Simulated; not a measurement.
# O8Al4Ca2, r2SCAN: a self-consistent calculation at fixed positions

Program: an electronic-structure code (development build), plane waves with its own PAW datasets. The cell is strained, with displaced atoms. It was generated, and needn't be a real material.

## Input

Lengths are in Å, energies in eV and positions fractional. Keys for the starting density, mixing and convergence are left out.

```yaml
crystal:
  lattice:
    - [5.656561, 0.077287, -0.015487]
    - [0.052341, 3.692078, -0.06297]
    - [-1.434278, -0.135105, 7.071432]
  atoms:
    - { symbol: O, position: [0.598917, 0.242242, 0.060362] }
    - { symbol: O, position: [0.351026, 0.65186, 0.91765] }
    - { symbol: O, position: [0.106026, 0.275819, 0.080833] }
    - { symbol: O, position: [0.879502, 0.761293, 0.961489] }
    - { symbol: Al, position: [0.329395, 0.259633, 0.88299] }
    - { symbol: Al, position: [0.678586, 0.780454, 0.097146] }
    - { symbol: Ca, position: [0.737551, 0.315978, 0.399323] }
    - { symbol: Ca, position: [0.30456, 0.715713, 0.588774] }
    - { symbol: O, position: [0.509836, 0.24925, 0.72924] }
    - { symbol: O, position: [0.471912, 0.713202, 0.305677] }
    - { symbol: O, position: [0.075258, 0.262038, 0.707042] }
    - { symbol: O, position: [0.927699, 0.75103, 0.279946] }
    - { symbol: Al, position: [0.859876, 0.210258, 0.871672] }
    - { symbol: Al, position: [0.126518, 0.759812, 0.126986] }
kpoints:
  mp_grid: { grid: [3, 5, 3], shift: [0.5, 0.5, 0.5] }
magnetization:
  spin_polarized: false
scf:
  occupations: { method: gaussian, width: 0.0109 }
  lower_state_search: "off"
hamiltonian:
  pseudopotentials: { kind: paw }
  xc: r2scan
basis:
  ecutwfc: 500
```

## Result

- Free energy: -10371.1845 eV per cell, -740.7989 eV per atom (its zero depends on the PAW datasets)
- Energy extrapolated to zero smearing: -10371.1845 eV per cell
- Valence electrons: 80
- k-points at the start of the run: 23
- Spin: not polarised

Electrons near each atom are the smooth valence density's integral over a sphere (radii in Å: O 0.95, Al 1.40, Ca 1.40). The spheres may overlap, only waves up to 11 Å⁻¹ are summed, and the values aren't ionic charges.

| Atom | Electrons |
|---|---|
| O 1 | 5.99 |
| O 2 | 6.05 |
| O 3 | 5.96 |
| O 4 | 6.16 |
| Al 5 | 6.75 |
| Al 6 | 4.94 |
| Ca 7 | 8.69 |
| Ca 8 | 8.63 |
| O 9 | 5.90 |
| O 10 | 5.74 |
| O 11 | 5.87 |
| O 12 | 5.96 |
| Al 13 | 3.58 |
| Al 14 | 4.76 |

Long-wave Fourier components of the smooth valence density, as its integral over the cell times exp(-iG·r), in electrons:

| h k l | d, Å | Re | Im |
|---|---|---|---|
| 0 0 1 | 7.064 | 7.74 | -0.90 |
| 1 0 0 | 5.540 | -3.21 | -1.13 |
| 1 0 -1 | 4.859 | -8.87 | 3.23 |
| 1 0 1 | 3.988 | 15.5 | -2.22 |
| 0 1 0 | 3.689 | -8.34 | -0.58 |
| 0 0 2 | 3.532 | 0.47 | 0.60 |
| 0 1 -1 | 3.316 | -5.62 | -2.04 |
| 1 0 -2 | 3.293 | 11.0 | 3.79 |
| 0 1 1 | 3.227 | 7.68 | -1.25 |
| 1 1 0 | 3.100 | 9.62 | 2.75 |
| 1 -1 0 | 3.042 | -4.49 | 2.31 |
| 1 1 -1 | 2.998 | -6.21 | 7.39 |
| 1 -1 -1 | 2.882 | 11.9 | -0.30 |
| 2 0 -1 | 2.775 | 6.38 | -1.58 |

This state isn't known to be the ground state.
